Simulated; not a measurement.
# Se2Na2Cu2, Hartree-Fock: a self-consistent calculation at fixed positions

Program: an electronic-structure code (development build), plane waves with its own PAW datasets. The cell is strained, with displaced atoms. It was generated, and needn't be a real material.

## Input

Lengths are in Å, energies in eV and positions fractional. Keys for the starting density, mixing and convergence are left out.

```yaml
crystal:
  lattice:
    - [4.094509, 0.010741, -0.032367]
    - [0.010741, 4.243287, -0.033822]
    - [-0.05384, -0.056261, 7.164158]
  atoms:
    - { symbol: Se, position: [0.242894, 0.265484, 0.725164] }
    - { symbol: Se, position: [0.724326, 0.742534, 0.286911] }
    - { symbol: Na, position: [0.230448, 0.27456, 0.142166] }
    - { symbol: Na, position: [0.78215, 0.763553, 0.844064] }
    - { symbol: Cu, position: [0.779041, 0.240319, 0.502031], spin: 1.0 }
    - { symbol: Cu, position: [0.190433, 0.722437, 0.498205], spin: 1.0 }
kpoints:
  mp_grid: { grid: [3, 3, 2], shift: [0, 0, 0] }
magnetization:
  spin_polarized: true
scf:
  occupations: { method: fermi_dirac, width: 0.0174 }
hamiltonian:
  pseudopotentials: { kind: paw }
  xc: hf
basis:
  ecutwfc: 420
```

## Result

The hybrid ran on the mesh above. Its free energy and density were then corrected to a 5×4×3 mesh, by adding the change that a PBE run showed between the two meshes.

- Free energy: -26989.8468 eV per cell, -4498.3078 eV per atom (its zero depends on the PAW datasets)
- Valence electrons: 88
- k-points at the start of the run: 10
- Spin: collinear, with every site's spin moment under 0.01 μB

Electrons near each atom are the smooth valence density's integral over a sphere (radii in Å: Se 1.40, Na 1.40, Cu 1.40). The spheres may overlap, only waves up to 11 Å⁻¹ are summed, and the values aren't ionic charges.

| Atom | Electrons |
|---|---|
| Se 1 | 15.19 |
| Se 2 | 15.20 |
| Na 3 | 8.22 |
| Na 4 | 8.21 |
| Cu 5 | 18.47 |
| Cu 6 | 18.49 |

Long-wave Fourier components of the smooth valence density, as the integral over the cell of the density times exp(-iG·r), in electrons:

| h k l | d, Å | Re | Im |
|---|---|---|---|
| 0 0 1 | 7.163 | -32.0 | 0.68 |
| 0 1 0 | 4.243 | -4.28 | -0.11 |
| 1 0 0 | 4.094 | 9.87 | 0.61 |
| 0 1 -1 | 3.676 | -11.4 | -1.97 |
| 0 1 1 | 3.626 | 14.7 | -0.38 |
| 0 0 2 | 3.581 | 4.67 | 1.31 |
| 1 0 -1 | 3.578 | -19.0 | -5.17 |
| 1 0 1 | 3.531 | 5.07 | 0.67 |
| 1 1 0 | 2.954 | -7.25 | 6.29 |
| 1 -1 0 | 2.939 | 5.73 | 4.40 |
| 0 1 -2 | 2.758 | 20.3 | -2.19 |
| 1 1 -1 | 2.752 | -26.0 | -3.71 |
| 1 -1 -1 | 2.719 | 29.5 | -0.96 |
| 1 -1 1 | 2.719 | 32.7 | 0.19 |

This state isn't known to be the ground state.
